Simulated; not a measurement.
# Li4Zn4P4, PBE: a self-consistent calculation at fixed positions

Program: an electronic-structure code (development build), plane waves with its own PAW datasets. The cell is a slab in vacuum. It was generated, and needn't be a real material.

## Input

Lengths are in Å, energies in eV and positions fractional. Keys for the starting density, mixing and convergence are left out.

```yaml
crystal:
  lattice:
    - [4.34081, 0.0, 0.0]
    - [-2.132217, -3.412985, 0.0]
    - [0.0, 0.0, 30.01420434]
  atoms:
    - { symbol: Li, position: [0.026392, 0.139238, 0.36466712] }
    - { symbol: Li, position: [0.619612, 0.301812, 0.49300829] }
    - { symbol: Li, position: [0.278955, 0.668412, 0.59766187] }
    - { symbol: Li, position: [0.940032, 0.006156, 0.71779063] }
    - { symbol: Zn, position: [0.630181, 0.351515, 0.31710244] }
    - { symbol: Zn, position: [0.261306, 0.678635, 0.43389721] }
    - { symbol: Zn, position: [0.996098, 0.043102, 0.54263248] }
    - { symbol: Zn, position: [0.561543, 0.370772, 0.67487537] }
    - { symbol: P, position: [0.913582, 0.979132, 0.28220938] }
    - { symbol: P, position: [0.640985, 0.3862, 0.39507756] }
    - { symbol: P, position: [0.258734, 0.694018, 0.51520705] }
    - { symbol: P, position: [0.000922, 9.7e-05, 0.63921558] }
kpoints:
  mp_grid: { grid: [5, 5, 1], shift: [0.5, 0.5, 0.0] }
magnetization:
  spin_polarized: false
scf:
  occupations: { method: fermi_dirac }
hamiltonian:
  pseudopotentials: { kind: paw }
  xc: pbe
basis:
  ecutwfc: 420
```

## Result

- Free energy: -17119.2263 eV per cell, -1426.6022 eV per atom (its zero depends on the PAW datasets)
- Energy extrapolated to zero smearing: -17119.1181 eV per cell
- Valence electrons: 80
- k-points at the start of the run: 13
- Spin: not polarised

Electrons near each atom are the smooth valence density's integral over a sphere (radii in Å: Li 1.40, Zn 1.40, P 1.39). The spheres may overlap, only waves up to 11 Å⁻¹ are summed, and the values aren't ionic charges.

| Atom | Electrons |
|---|---|
| Li 1 | 2.90 |
| Li 2 | 2.98 |
| Li 3 | 2.75 |
| Li 4 | 2.65 |
| Zn 5 | 11.28 |
| Zn 6 | 11.13 |
| Zn 7 | 11.23 |
| Zn 8 | 11.22 |
| P 9 | 4.12 |
| P 10 | 4.45 |
| P 11 | 4.66 |
| P 12 | 4.46 |

Long-wave Fourier components of the smooth valence density, as its integral over the cell times exp(-iG·r), in electrons:

| h k l | d, Å | Re | Im |
|---|---|---|---|
| 0 0 1 | 30.014 | -53.7 | -3.31 |
| 0 0 2 | 15.007 | 4.77 | 2.02 |
| 0 0 3 | 10.005 | 16.7 | 0.71 |
| 0 0 4 | 7.504 | -1.60 | -0.10 |
| 0 0 5 | 6.003 | -16.6 | -1.36 |
| 0 0 6 | 5.002 | 11.3 | -2.12 |
| 0 0 7 | 4.288 | 9.40 | 9.91 |
| 0 0 8 | 3.752 | -21.8 | -15.4 |
| 1 0 0 | 3.681 | -1.34 | 1.70 |
| 1 0 1 | 3.654 | -0.18 | 6.75 |
| 1 0 -1 | 3.654 | -4.73 | 3.15 |
| 1 -1 0 | 3.644 | 5.82 | -9.46 |
| 1 -1 1 | 3.618 | -1.61 | 10.8 |
| 1 -1 -1 | 3.618 | -0.26 | -7.92 |

This state isn't known to be the ground state.
